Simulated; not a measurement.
# Os2B4, a composed functional: a self-consistent calculation at fixed positions

Program: an electronic-structure code (development build), plane waves with its own PAW datasets. The cell is strained, with displaced atoms. It was generated, and needn't be a real material.

## Input

Lengths are in Å, energies in eV and positions fractional. Keys for the starting density, mixing and convergence are left out.

```yaml
crystal:
  lattice:
    - [4.643551, -0.021926, 0.036338]
    - [-0.013444, 2.818238, -0.045568]
    - [0.031776, -0.064988, 4.107788]
  atoms:
    - { symbol: Os, position: [0.244248, 0.228199, 0.147381] }
    - { symbol: Os, position: [0.768099, 0.755891, 0.866745] }
    - { symbol: B, position: [0.057392, 0.25892, 0.618842] }
    - { symbol: B, position: [0.451154, 0.241847, 0.654328] }
    - { symbol: B, position: [0.532833, 0.744816, 0.377548] }
    - { symbol: B, position: [0.959136, 0.75313, 0.371815] }
kpoints:
  mp_grid: { grid: [2, 4, 3], shift: [0, 0, 0] }
magnetization:
  spin_polarized: false
scf:
  occupations: { method: fermi_dirac }
hamiltonian:
  pseudopotentials: { kind: paw }
  xc:
    exchange: pbe
    correlation: pbe
    exx: { coeff: 0.311, omega: 0.131 }
basis:
  ecutwfc: 420
```

## Result

The hybrid ran on the mesh above. Its free energy and density were then corrected to a 4×6×5 mesh, by adding the change that a PBE run showed between the two meshes.

- Free energy: -23397.8009 eV per cell, -3899.6335 eV per atom (its zero depends on the PAW datasets)
- Valence electrons: 44
- k-points at the start of the run: 14
- Spin: not polarised

Electrons near each atom are the smooth valence density's integral over a sphere (radii in Å: Os 1.40, B 1.15). The spheres may overlap, only waves up to 11 Å⁻¹ are summed, and the values aren't ionic charges.

| Atom | Electrons |
|---|---|
| Os 1 | 15.58 |
| Os 2 | 15.41 |
| B 3 | 3.54 |
| B 4 | 3.37 |
| B 5 | 3.31 |
| B 6 | 3.52 |

Long-wave Fourier components of the smooth valence density, as the integral over the cell of the density times exp(-iG·r), in electrons:

| h k l | d, Å | Re | Im |
|---|---|---|---|
| 1 0 0 | 4.643 | 1.81 | -0.48 |
| 0 0 1 | 4.106 | 9.43 | -0.48 |
| 1 0 1 | 3.099 | -12.5 | 1.04 |
| 1 0 -1 | 3.053 | 13.8 | 0.49 |
| 0 1 0 | 2.817 | 1.46 | 0.05 |
| 1 -1 0 | 2.418 | 14.8 | -1.25 |
| 1 1 0 | 2.399 | -14.6 | -0.14 |
| 0 1 -1 | 2.358 | 8.59 | 0.97 |
| 2 0 0 | 2.321 | -10.1 | 1.01 |
| 0 1 1 | 2.289 | -6.92 | -0.13 |
| 1 -1 1 | 2.117 | 6.55 | -1.01 |
| 1 1 -1 | 2.089 | -4.90 | -0.02 |
| 1 1 1 | 2.054 | -7.55 | 0.20 |
| 0 0 2 | 2.053 | -2.50 | 0.22 |

This state isn't known to be the ground state.
